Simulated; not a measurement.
# SrSe, PBE: a self-consistent calculation at fixed positions

Program: an electronic-structure code (development build), plane waves with its own PAW datasets. The cell is a known structure type with other elements put in, at an estimated volume. It was generated, and needn't be a real material.

## Input

Lengths are in Å, energies in eV and positions fractional. Keys for the starting density, mixing and convergence are left out.

```yaml
crystal:
  lattice:
    - [0.0, 3.089738, 3.089738]
    - [3.089738, 0.0, 3.089738]
    - [3.089738, 3.089738, 0.0]
  atoms:
    - { symbol: Sr, position: [0.0, 0.0, 0.0] }
    - { symbol: Se, position: [0.5, 0.5, 0.5] }
kpoints:
  mp_grid: { grid: [5, 5, 5], shift: [0.0, 0.0, 0.0] }
magnetization:
  spin_polarized: false
scf:
  occupations: { method: gaussian, width: 0.1293 }
  lower_state_search: "off"
hamiltonian:
  pseudopotentials: { kind: paw }
  xc: pbe
basis:
  ecutwfc: 420
```

## Result

- Free energy: -9017.4159 eV per cell, -4508.7079 eV per atom (its zero depends on the PAW datasets)
- Energy extrapolated to zero smearing: -9017.4159 eV per cell
- Valence electrons: 26
- k-points at the start of the run: 10
- Spin: not polarised

Electrons near each atom are the smooth valence density's integral over a sphere (radii in Å: Sr 1.40, Se 1.40). The spheres may overlap, only waves up to 11 Å⁻¹ are summed, and the values aren't ionic charges.

| Atom | Electrons |
|---|---|
| Sr 1 | 8.06 |
| Se 2 | 15.16 |

Long-wave Fourier components of the smooth valence density, as its integral over the cell times exp(-iG·r), in electrons:

| h k l | d, Å | Re | Im |
|---|---|---|---|
| 0 0 1 | 3.568 | -6.60 | 0.00 |
| 0 1 0 | 3.568 | -6.60 | 0.00 |
| 1 0 0 | 3.568 | -6.60 | 0.00 |
| 1 1 1 | 3.568 | -6.60 | 0.00 |
| 0 1 1 | 3.090 | 16.0 | 0.00 |
| 1 0 1 | 3.090 | 16.0 | 0.00 |
| 1 1 0 | 3.090 | 16.0 | 0.00 |
| 0 1 -1 | 2.185 | 11.3 | 0.00 |
| 1 0 -1 | 2.185 | 11.3 | 0.00 |
| 1 1 2 | 2.185 | 11.3 | 0.00 |
| 1 2 1 | 2.185 | 11.3 | 0.00 |
| 1 -1 0 | 2.185 | 11.3 | 0.00 |
| 2 1 1 | 2.185 | 11.3 | 0.00 |
| 1 1 -1 | 1.863 | -5.23 | 0.00 |

This state isn't known to be the ground state.
